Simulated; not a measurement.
# Pd8S8, r2SCAN: a self-consistent calculation at fixed positions

Program: an electronic-structure code (development build), plane waves with its own PAW datasets. The cell matches entry 9013399 of the Crystallography Open Database, at 0.998 times its volume per atom.

## Input

Lengths are in Å, energies in eV and positions fractional. Keys for the starting density, mixing and convergence are left out.

```yaml
crystal:
  lattice:
    - [6.42465608, 0.0, 0.0]
    - [0.0, 6.42465608, 0.0]
    - [0.0, 0.0, 6.60653311]
  atoms:
    - { symbol: Pd, position: [0.0, 0.0, 0.25] }
    - { symbol: Pd, position: [0.0, 0.0, 0.75] }
    - { symbol: Pd, position: [0.5, 0.0, 0.0] }
    - { symbol: Pd, position: [0.0, 0.5, 0.5] }
    - { symbol: Pd, position: [0.25713, 0.46779, 0.0] }
    - { symbol: Pd, position: [0.53221, 0.25713, 0.5] }
    - { symbol: Pd, position: [0.74287, 0.53221, 0.0] }
    - { symbol: Pd, position: [0.46779, 0.74287, 0.5] }
    - { symbol: S, position: [0.30754, 0.19361, 0.22904] }
    - { symbol: S, position: [0.80639, 0.30754, 0.72904] }
    - { symbol: S, position: [0.69246, 0.80639, 0.22904] }
    - { symbol: S, position: [0.19361, 0.69246, 0.72904] }
    - { symbol: S, position: [0.69246, 0.80639, 0.77096] }
    - { symbol: S, position: [0.19361, 0.69246, 0.27096] }
    - { symbol: S, position: [0.30754, 0.19361, 0.77096] }
    - { symbol: S, position: [0.80639, 0.30754, 0.27096] }
kpoints:
  mp_grid: { grid: [3, 3, 3], shift: [0.5, 0.5, 0.5] }
magnetization:
  spin_polarized: false
scf:
  occupations: { method: gaussian, width: 0.0772 }
  lower_state_search: "off"
hamiltonian:
  pseudopotentials: { kind: paw }
  xc: r2scan
basis:
  ecutwfc: 500
```

## Result

- Free energy: -63139.9553 eV per cell, -3946.2472 eV per atom (its zero depends on the PAW datasets)
- Energy extrapolated to zero smearing: -63139.9553 eV per cell
- Valence electrons: 192
- k-points at the start of the run: 6
- Spin: not polarised

Electrons near each atom are the smooth valence density's integral over a sphere (radii in Å: Pd 1.40, S 1.32). The spheres may overlap, only waves up to 11 Å⁻¹ are summed, and the values aren't ionic charges.

| Atom | Electrons |
|---|---|
| Pd 1 | 17.49 |
| Pd 2 | 17.49 |
| Pd 3 | 17.61 |
| Pd 4 | 17.61 |
| Pd 5 | 17.50 |
| Pd 6 | 17.50 |
| Pd 7 | 17.50 |
| Pd 8 | 17.50 |
| S 9 | 5.59 |
| S 10 | 5.59 |
| S 11 | 5.59 |
| S 12 | 5.59 |
| S 13 | 5.59 |
| S 14 | 5.59 |
| S 15 | 5.59 |
| S 16 | 5.59 |

Long-wave Fourier components of the smooth valence density, as its integral over the cell times exp(-iG·r), in electrons:

| h k l | d, Å | Re | Im |
|---|---|---|---|
| 0 1 0 | 6.425 | -0.93 | 0.00 |
| 1 0 0 | 6.425 | -0.93 | 0.00 |
| 0 1 1 | 4.606 | 3.49 | 0.00 |
| 0 1 -1 | 4.606 | 3.49 | 0.00 |
| 1 0 1 | 4.606 | -3.49 | 0.00 |
| 1 0 -1 | 4.606 | -3.49 | 0.00 |
| 1 1 0 | 4.543 | -1.52 | 0.00 |
| 1 -1 0 | 4.543 | -1.52 | 0.00 |
| 1 1 1 | 3.743 | -13.9 | 0.00 |
| 1 1 -1 | 3.743 | -13.9 | 0.00 |
| 1 -1 1 | 3.743 | 13.9 | 0.00 |
| 1 -1 -1 | 3.743 | 13.9 | 0.00 |
| 0 0 2 | 3.303 | 27.0 | 0.00 |
| 0 2 0 | 3.212 | 29.9 | 0.00 |

This state isn't known to be the ground state.
